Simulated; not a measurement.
# CeP2O5H2, PBE +U: a self-consistent calculation at fixed positions

Program: an electronic-structure code (development build), plane waves with its own PAW datasets. The cell is a crystal's, with a point defect. It was generated, and needn't be a real material.

## Input

Lengths are in Å, energies in eV and positions fractional. Keys for the starting density, mixing and convergence are left out.

```yaml
crystal:
  lattice:
    - [2.907254, 5.044004, 0.002989]
    - [-2.894321, 5.036537, 0.007602]
    - [-0.004551, 0.006033, 5.726007]
  atoms:
    - { symbol: Ce, position: [0.005961, 0.985607, 0.489912], spin: 1.0 }
    - { symbol: P, position: [0.653228, 0.68871, 0.188837], spin: 0.0 }
    - { symbol: P, position: [0.325153, 0.323497, 0.808723], spin: 0.0 }
    - { symbol: O, position: [0.810377, 0.815284, 0.286296], spin: 0.0 }
    - { symbol: O, position: [0.832287, 0.369755, 0.273331], spin: 0.0 }
    - { symbol: O, position: [0.62855, 0.174711, 0.724283], spin: 0.0 }
    - { symbol: O, position: [0.192208, 0.166595, 0.72493], spin: 0.0 }
    - { symbol: O, position: [0.186388, 0.607687, 0.739076], spin: 0.0 }
    - { symbol: H, position: [0.652597, 0.675494, 0.953762], spin: 0.0 }
    - { symbol: H, position: [0.342701, 0.343115, 0.065748], spin: 0.0 }
kpoints:
  mp_grid: { grid: [4, 4, 3], shift: [0.5, 0.0, 0.0] }
magnetization:
  spin_polarized: true
scf:
  occupations: { method: cold, width: 0.0143 }
  lower_state_search: "off"
hamiltonian:
  pseudopotentials: { kind: paw }
  xc: pbe
  hubbard:
    projectors: all-electron-ortho-atomic
    sites: [{ species: Ce, l: f, u_eff: 3.75 }]
basis:
  ecutwfc: 420
```

## Result

- Free energy: -10960.2591 eV per cell, -1096.0259 eV per atom (its zero depends on the PAW datasets)
- Energy extrapolated to zero smearing: -10960.2591 eV per cell
- Valence electrons: 54
- k-points at the start of the run: 24
- Spin: collinear
- Total spin moment of the cell: about 0.0 μB

Electrons near each atom are the smooth valence density's integral over a sphere (radii in Å: Ce 1.40, P 1.39, O 0.95, H 0.66). The spheres may overlap, only waves up to 11 Å⁻¹ are summed, and the values aren't ionic charges. The spin moments are the program's own, from other spheres that don't overlap.

| Atom | Electrons | Spin moment, μB |
|---|---|---|
| Ce 1 | 9.29 | 0.71 |
| P 2 | 6.58 | -0.03 |
| P 3 | 8.56 | 0.00 |
| O 4 | 5.88 | -0.09 |
| O 5 | 5.72 | -0.13 |
| O 6 | 5.81 | -0.02 |
| O 7 | 5.88 | -0.01 |
| O 8 | 5.94 | -0.01 |
| H 9 | 0.79 | -0.05 |
| H 10 | 0.72 | 0.00 |

Eigenvalues of the Hubbard occupation matrices (spin up; spin down):

- Ce 1 4f: 0.00 0.01 0.01 0.01 0.03 0.04 0.80; 0.00 0.01 0.01 0.01 0.02 0.03 0.04

Long-wave Fourier components of the smooth valence density, as its integral over the cell times exp(-iG·r), in electrons:

| h k l | d, Å | Re | Im |
|---|---|---|---|
| 0 0 1 | 5.726 | -8.68 | 5.15 |
| 1 1 0 | 5.040 | 1.25 | 5.25 |
| 1 0 0 | 5.034 | 8.80 | 3.20 |
| 0 1 0 | 5.023 | 3.91 | -4.41 |
| 1 1 1 | 3.787 | -17.2 | 0.45 |
| 1 0 -1 | 3.781 | -26.5 | 2.97 |
| 0 1 1 | 3.780 | 2.01 | 2.07 |
| 1 0 1 | 3.780 | 9.41 | -5.07 |
| 1 1 -1 | 3.779 | 3.13 | -2.36 |
| 0 1 -1 | 3.771 | -18.1 | -1.60 |
| 2 1 0 | 2.911 | 4.83 | -2.13 |
| 1 2 0 | 2.904 | -3.23 | -0.52 |
| 1 -1 0 | 2.901 | 4.68 | -0.79 |
| 0 0 2 | 2.863 | -17.4 | 0.23 |

This state isn't known to be the ground state. An open f shell has many self-consistent states, and a run often ends in a higher one.
